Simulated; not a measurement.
# Ga3Fe, PBEsol with spin-orbit coupling: a self-consistent calculation at fixed positions

Program: an electronic-structure code (development build), plane waves with its own PAW datasets. The cell is a known structure type with other elements put in, at an estimated volume. It was generated, and needn't be a real material.

## Input

Lengths are in Å, energies in eV and positions fractional. Keys for the starting density, mixing and convergence are left out.

```yaml
crystal:
  lattice:
    - [0.0, 3.687139, 0.0]
    - [3.687139, 0.0, 0.0]
    - [1.84357, 1.84357, -4.348684]
  atoms:
    - { symbol: Ga, position: [0.5, 0.5, 0.0] }
    - { symbol: Fe, position: [0.0, 0.0, 0.0] }
    - { symbol: Ga, position: [0.75, 0.25, 0.5] }
    - { symbol: Ga, position: [0.25, 0.75, 0.5] }
kpoints:
  mp_grid: { grid: [5, 5, 4], shift: [0.0, 0.0, 0.5] }
magnetization:
  noncollinear: true
  spin_orbit: true
scf:
  occupations: { method: fermi_dirac }
hamiltonian:
  pseudopotentials: { kind: paw_fr }
  xc: pbesol
basis:
  ecutwfc: 420
```

## Result

- Free energy: -15678.4614 eV per cell, -3919.6154 eV per atom (its zero depends on the PAW datasets)
- Energy extrapolated to zero smearing: -15678.4069 eV per cell
- Valence electrons: 55
- k-points at the start of the run: 30
- Spin: spinor wavefunctions, with every site's spin moment under 0.01 μB

Electrons near each atom are the smooth valence density's integral over a sphere (radii in Å: Ga 1.40, Fe 1.40). The spheres may overlap, only waves up to 11 Å⁻¹ are summed, and the values aren't ionic charges.

| Atom | Electrons |
|---|---|
| Ga 1 | 12.08 |
| Fe 2 | 15.51 |
| Ga 3 | 12.15 |
| Ga 4 | 12.15 |

Long-wave Fourier components of the smooth valence density, as the integral over the cell of the density times exp(-iG·r), in electrons:

| h k l | d, Å | Re | Im |
|---|---|---|---|
| 0 0 1 | 4.349 | 2.83 | 0.00 |
| 0 1 0 | 3.395 | 2.59 | 0.00 |
| 1 0 1 | 3.395 | 2.59 | 0.00 |
| 0 1 1 | 3.395 | 2.59 | 0.00 |
| 1 0 0 | 3.395 | 2.59 | 0.00 |
| 1 -1 0 | 2.607 | 2.08 | 0.00 |
| 1 1 1 | 2.607 | 2.09 | 0.00 |
| 0 1 2 | 2.279 | 1.80 | 0.00 |
| 0 1 -1 | 2.279 | 1.80 | 0.00 |
| 1 0 2 | 2.279 | 1.80 | 0.00 |
| 1 0 -1 | 2.279 | 1.80 | 0.00 |
| 1 -1 1 | 2.236 | 31.8 | 0.00 |
| 1 1 0 | 2.236 | 31.8 | 0.00 |
| 1 -1 -1 | 2.236 | 31.8 | 0.00 |

A later search on this cell and these settings reached a lower state, so the state above isn't the ground state.
